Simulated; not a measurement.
# F6ZrV, PBE with spin-orbit coupling: a self-consistent calculation at fixed positions

Program: an electronic-structure code (development build), plane waves with its own PAW datasets. The cell matches entry 1532182 of the Crystallography Open Database, at 1.033 times its volume per atom.

## Input

Lengths are in Å, energies in eV and positions fractional. Keys for the starting density, mixing and convergence are left out.

```yaml
crystal:
  lattice:
    - [0.0, 4.10427, 4.10427]
    - [4.10427, 0.0, 4.10427]
    - [4.10427, 4.10427, 0.0]
  atoms:
    - { symbol: F, position: [0.24575, 0.75425, 0.24575] }
    - { symbol: F, position: [0.24575, 0.75425, 0.75425] }
    - { symbol: F, position: [0.75425, 0.24575, 0.75425] }
    - { symbol: F, position: [0.75425, 0.24575, 0.24575] }
    - { symbol: F, position: [0.24575, 0.24575, 0.75425] }
    - { symbol: F, position: [0.75425, 0.75425, 0.24575] }
    - { symbol: Zr, position: [0.0, 0.0, 0.0] }
    - { symbol: V, position: [0.5, 0.5, 0.5], spin: 2, spin_axis: [0.4579, -0.64592, 0.61083] }
kpoints:
  mp_grid: { grid: [4, 4, 4], shift: [0.0, 0.0, 0.0] }
magnetization:
  noncollinear: true
  spin_orbit: true
scf:
  occupations: { method: cold, width: 0.1336 }
hamiltonian:
  pseudopotentials: { kind: paw_fr }
  xc: pbe
basis:
  ecutwfc: 420
```

## Result

- Free energy: -11957.1245 eV per cell, -1494.6406 eV per atom (its zero depends on the PAW datasets)
- Energy extrapolated to zero smearing: -11957.1245 eV per cell
- Valence electrons: 67
- k-points at the start of the run: 36
- Spin: spinor wavefunctions
- Total spin moment of the cell: about (1.4, -1.9, 1.8) μB

Electrons near each atom are the smooth valence density's integral over a sphere (radii in Å: F 0.96, Zr 1.40, V 1.40). The spheres may overlap, only waves up to 11 Å⁻¹ are summed, and the values aren't ionic charges. The spin moments are the program's own, under a smooth weight round each atom that overlaps its neighbours', so an atom can show some of a neighbour's spin and they needn't add up to the total.

| Atom | Electrons | Spin moment (x, y, z), μB |
|---|---|---|
| F 1 | 6.75 | 0.05, -0.07, 0.06 |
| F 2 | 6.75 | 0.05, -0.07, 0.06 |
| F 3 | 6.75 | 0.05, -0.07, 0.06 |
| F 4 | 6.75 | 0.05, -0.07, 0.06 |
| F 5 | 6.75 | 0.05, -0.07, 0.06 |
| F 6 | 6.75 | 0.05, -0.07, 0.06 |
| Zr 7 | 10.46 | 0.03, -0.05, 0.04 |
| V 8 | 12.13 | 1.08, -1.53, 1.45 |

Long-wave Fourier components of the smooth valence density, as its integral over the cell times exp(-iG·r), in electrons:

| h k l | d, Å | Re | Im |
|---|---|---|---|
| 0 0 1 | 4.739 | -1.04 | 0.00 |
| 0 1 0 | 4.739 | -1.04 | 0.00 |
| 1 0 0 | 4.739 | -1.04 | 0.00 |
| 1 1 1 | 4.739 | -1.04 | 0.00 |
| 0 1 1 | 4.104 | 29.9 | 0.00 |
| 1 0 1 | 4.104 | 29.9 | 0.00 |
| 1 1 0 | 4.104 | 29.9 | 0.00 |
| 1 2 1 | 2.902 | 2.99 | 0.00 |
| 2 1 1 | 2.902 | 2.99 | 0.00 |
| 0 1 -1 | 2.902 | 2.99 | 0.00 |
| 1 0 -1 | 2.902 | 2.99 | 0.00 |
| 1 1 2 | 2.902 | 2.99 | 0.00 |
| 1 -1 0 | 2.902 | 2.99 | 0.00 |
| 0 1 2 | 2.475 | -2.90 | 0.00 |

This state isn't known to be the ground state.
